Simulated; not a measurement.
# Se3RbCa, HSE06: a self-consistent calculation at fixed positions

Program: an electronic-structure code (development build), plane waves with its own PAW datasets. The cell is a known structure type with other elements put in, at an estimated volume. It was generated, and needn't be a real material.

## Input

Lengths are in Å, energies in eV and positions fractional. Keys for the starting density, mixing and convergence are left out.

```yaml
crystal:
  lattice:
    - [5.098634, 0.0, 0.0]
    - [0.0, 5.098634, 0.0]
    - [0.0, 0.0, 5.098634]
  atoms:
    - { symbol: Se, position: [0.0, 0.5, 0.5] }
    - { symbol: Se, position: [0.5, 0.0, 0.5] }
    - { symbol: Se, position: [0.5, 0.5, 0.0] }
    - { symbol: Rb, position: [0.0, 0.0, 0.0] }
    - { symbol: Ca, position: [0.5, 0.5, 0.5] }
kpoints:
  mp_grid: { grid: [2, 2, 2], shift: [0, 0, 0] }
magnetization:
  spin_polarized: false
scf:
  occupations: { method: fermi_dirac }
hamiltonian:
  pseudopotentials: { kind: paw }
  xc: hse06
basis:
  ecutwfc: 420
```

## Result

The hybrid ran on the mesh above. Its free energy and density were then corrected to a 4×4×4 mesh, by adding the change that a PBE run showed between the two meshes.

- Free energy: -21500.7242 eV per cell, -4300.1448 eV per atom (its zero depends on the PAW datasets)
- Valence electrons: 67
- k-points at the start of the run: 4
- Spin: not polarised

Electrons near each atom are the smooth valence density's integral over a sphere (radii in Å: Se 1.40, Rb 1.40, Ca 1.40). The spheres may overlap, only waves up to 11 Å⁻¹ are summed, and the values aren't ionic charges.

| Atom | Electrons |
|---|---|
| Se 1 | 14.90 |
| Se 2 | 14.90 |
| Se 3 | 14.90 |
| Rb 4 | 7.45 |
| Ca 5 | 9.10 |

Long-wave Fourier components of the smooth valence density, as its integral over the cell times exp(-iG·r), in electrons:

| h k l | d, Å | Re | Im |
|---|---|---|---|
| 0 0 1 | 5.099 | -15.1 | 0.00 |
| 0 1 0 | 5.099 | -15.1 | 0.00 |
| 1 0 0 | 5.099 | -15.1 | 0.00 |
| 0 1 1 | 3.605 | -0.45 | 0.00 |
| 0 1 -1 | 3.605 | -0.45 | 0.00 |
| 1 0 1 | 3.605 | -0.45 | 0.00 |
| 1 0 -1 | 3.605 | -0.45 | 0.00 |
| 1 1 0 | 3.605 | -0.45 | 0.00 |
| 1 -1 0 | 3.605 | -0.45 | 0.00 |
| 1 1 1 | 2.944 | 30.6 | 0.00 |
| 1 1 -1 | 2.944 | 30.6 | 0.00 |
| 1 -1 1 | 2.944 | 30.6 | 0.00 |
| 1 -1 -1 | 2.944 | 30.6 | 0.00 |
| 0 0 2 | 2.549 | 37.1 | 0.00 |

This state isn't known to be the ground state.
